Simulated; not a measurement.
# Cu2O8BaCr2, r2SCAN: a self-consistent calculation at fixed positions

Program: an electronic-structure code (development build), plane waves with its own PAW datasets. The cell is a known structure type with other elements put in, at an estimated volume. It was generated, and needn't be a real material.

## Input

Lengths are in Å, energies in eV and positions fractional. Keys for the starting density, mixing and convergence are left out.

```yaml
crystal:
  lattice:
    - [2.53432177, 4.38956265, 0.0]
    - [-2.53432177, 4.38956265, 0.0]
    - [0.0, -2.92637777, 7.50704529]
  atoms:
    - { symbol: Cu, position: [0.42458, 0.42458, 0.27374] }
    - { symbol: Cu, position: [0.57542, 0.57542, 0.72626] }
    - { symbol: O, position: [0.34994, 0.34994, 0.04982] }
    - { symbol: O, position: [0.65006, 0.65006, 0.95018] }
    - { symbol: Ba, position: [0.0, 0.0, 0.0] }
    - { symbol: O, position: [0.87865, 0.56535, 0.65895] }
    - { symbol: O, position: [0.21495, 0.87865, 0.65895] }
    - { symbol: O, position: [0.56535, 0.21495, 0.65895] }
    - { symbol: O, position: [0.12135, 0.43465, 0.34105] }
    - { symbol: O, position: [0.78505, 0.12135, 0.34105] }
    - { symbol: O, position: [0.43465, 0.78505, 0.34105] }
    - { symbol: Cr, position: [0.16957, 0.16957, 0.50871] }
    - { symbol: Cr, position: [0.83043, 0.83043, 0.49129] }
kpoints:
  mp_grid: { grid: [4, 4, 3], shift: [0.5, 0.5, 0.0] }
magnetization:
  spin_polarized: false
scf:
  occupations: { method: fermi_dirac }
  lower_state_search: "off"
hamiltonian:
  pseudopotentials: { kind: paw }
  xc: r2scan
basis:
  ecutwfc: 500
```

## Result

- Free energy: -30534.7582 eV per cell, -2348.8276 eV per atom (its zero depends on the PAW datasets)
- Energy extrapolated to zero smearing: -30534.5280 eV per cell
- Valence electrons: 124
- k-points at the start of the run: 24
- Spin: not polarised

Electrons near each atom are the smooth valence density's integral over a sphere (radii in Å: Cu 1.40, O 0.95, Ba 1.40, Cr 1.40). The spheres may overlap, only waves up to 11 Å⁻¹ are summed, and the values aren't ionic charges.

| Atom | Electrons |
|---|---|
| Cu 1 | 20.77 |
| Cu 2 | 20.77 |
| O 3 | 5.60 |
| O 4 | 5.60 |
| Ba 5 | 7.25 |
| O 6 | 5.68 |
| O 7 | 5.68 |
| O 8 | 5.68 |
| O 9 | 5.68 |
| O 10 | 5.68 |
| O 11 | 5.68 |
| Cr 12 | 13.46 |
| Cr 13 | 13.46 |

Long-wave Fourier components of the smooth valence density, as its integral over the cell times exp(-iG·r), in electrons:

| h k l | d, Å | Re | Im |
|---|---|---|---|
| 0 0 1 | 7.507 | -30.4 | 0.00 |
| 1 1 -1 | 4.309 | -18.6 | 0.00 |
| 0 1 0 | 4.309 | -18.6 | 0.00 |
| 1 0 0 | 4.309 | -18.6 | 0.00 |
| 1 1 0 | 4.090 | 10.1 | 0.00 |
| 0 1 -1 | 4.090 | 10.1 | 0.00 |
| 1 0 -1 | 4.090 | 10.1 | 0.00 |
| 0 0 2 | 3.753 | -8.57 | 0.00 |
| 1 1 -2 | 3.462 | -23.0 | 0.00 |
| 0 1 1 | 3.462 | -23.0 | 0.00 |
| 1 0 1 | 3.462 | -23.0 | 0.00 |
| 1 1 1 | 3.144 | 34.4 | 0.00 |
| 0 1 -2 | 3.144 | 34.4 | 0.00 |
| 1 0 -2 | 3.144 | 34.4 | 0.00 |

This state isn't known to be the ground state.
